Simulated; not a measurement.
# WF6Ir, a composed functional: a self-consistent calculation at fixed positions

Program: an electronic-structure code (development build), plane waves with its own PAW datasets. The cell is a known structure type with other elements put in, then strained and with its atoms displaced. It was generated, and needn't be a real material.

## Input

Lengths are in Å, energies in eV and positions fractional. Keys for the starting density, mixing and convergence are left out.

```yaml
crystal:
  lattice:
    - [4.868449, -0.016056, -0.06382]
    - [-2.448129, 4.33501, 0.060458]
    - [-2.49789, 1.480845, 4.54433]
  atoms:
    - { symbol: W, position: [0.504662, 0.514107, 0.493341] }
    - { symbol: F, position: [0.289161, 0.159601, 0.76514] }
    - { symbol: F, position: [0.876118, 0.376668, 0.752818] }
    - { symbol: F, position: [0.650457, 0.785895, 0.752964] }
    - { symbol: F, position: [0.77892, 0.886648, 0.252983] }
    - { symbol: F, position: [0.108234, 0.629038, 0.212056] }
    - { symbol: F, position: [0.402376, 0.243685, 0.236457] }
    - { symbol: Ir, position: [0.033805, 0.031562, 0.987252] }
kpoints:
  mp_grid: { grid: [5, 5, 4], shift: [0.0, 0.0, 0.5] }
magnetization:
  spin_polarized: false
scf:
  occupations: { method: fermi_dirac, width: 0.0152 }
  lower_state_search: "off"
hamiltonian:
  pseudopotentials: { kind: paw }
  xc: { exchange: { rpbe: 0.48, b88: 0.52 }, correlation: vwn5 }
basis:
  ecutwfc: 420
```

## Result

- Free energy: -27459.2028 eV per cell, -3432.4004 eV per atom (its zero depends on the PAW datasets)
- Energy extrapolated to zero smearing: -27459.1985 eV per cell
- Valence electrons: 73
- k-points at the start of the run: 50
- Spin: not polarised

Electrons near each atom are the smooth valence density's integral over a sphere (radii in Å: W 1.40, F 0.96, Ir 1.40). The spheres may overlap, only waves up to 11 Å⁻¹ are summed, and the values aren't ionic charges.

| Atom | Electrons |
|---|---|
| W 1 | 13.18 |
| F 2 | 6.97 |
| F 3 | 6.94 |
| F 4 | 6.86 |
| F 5 | 6.85 |
| F 6 | 6.88 |
| F 7 | 6.89 |
| Ir 8 | 17.45 |

Long-wave Fourier components of the smooth valence density, as its integral over the cell times exp(-iG·r), in electrons:

| h k l | d, Å | Re | Im |
|---|---|---|---|
| 0 0 1 | 4.501 | 5.58 | 0.75 |
| 0 1 0 | 4.105 | 3.63 | -2.74 |
| 1 -1 -1 | 4.092 | 4.22 | -2.27 |
| 1 0 0 | 4.019 | 2.70 | -0.29 |
| 0 1 1 | 3.665 | 24.8 | -2.28 |
| 1 0 -1 | 3.612 | 24.6 | -4.16 |
| 1 -1 0 | 3.552 | 23.8 | -1.53 |
| 1 -1 -2 | 2.683 | 11.9 | -2.87 |
| 0 1 -1 | 2.645 | 9.42 | -2.82 |
| 1 0 1 | 2.618 | 11.6 | -3.67 |
| 1 -2 -1 | 2.488 | 4.44 | 1.86 |
| 1 1 0 | 2.475 | -1.80 | 0.69 |
| 2 -1 -1 | 2.434 | -2.37 | -0.40 |
| 0 1 2 | 2.305 | 2.36 | 2.81 |

This state isn't known to be the ground state.
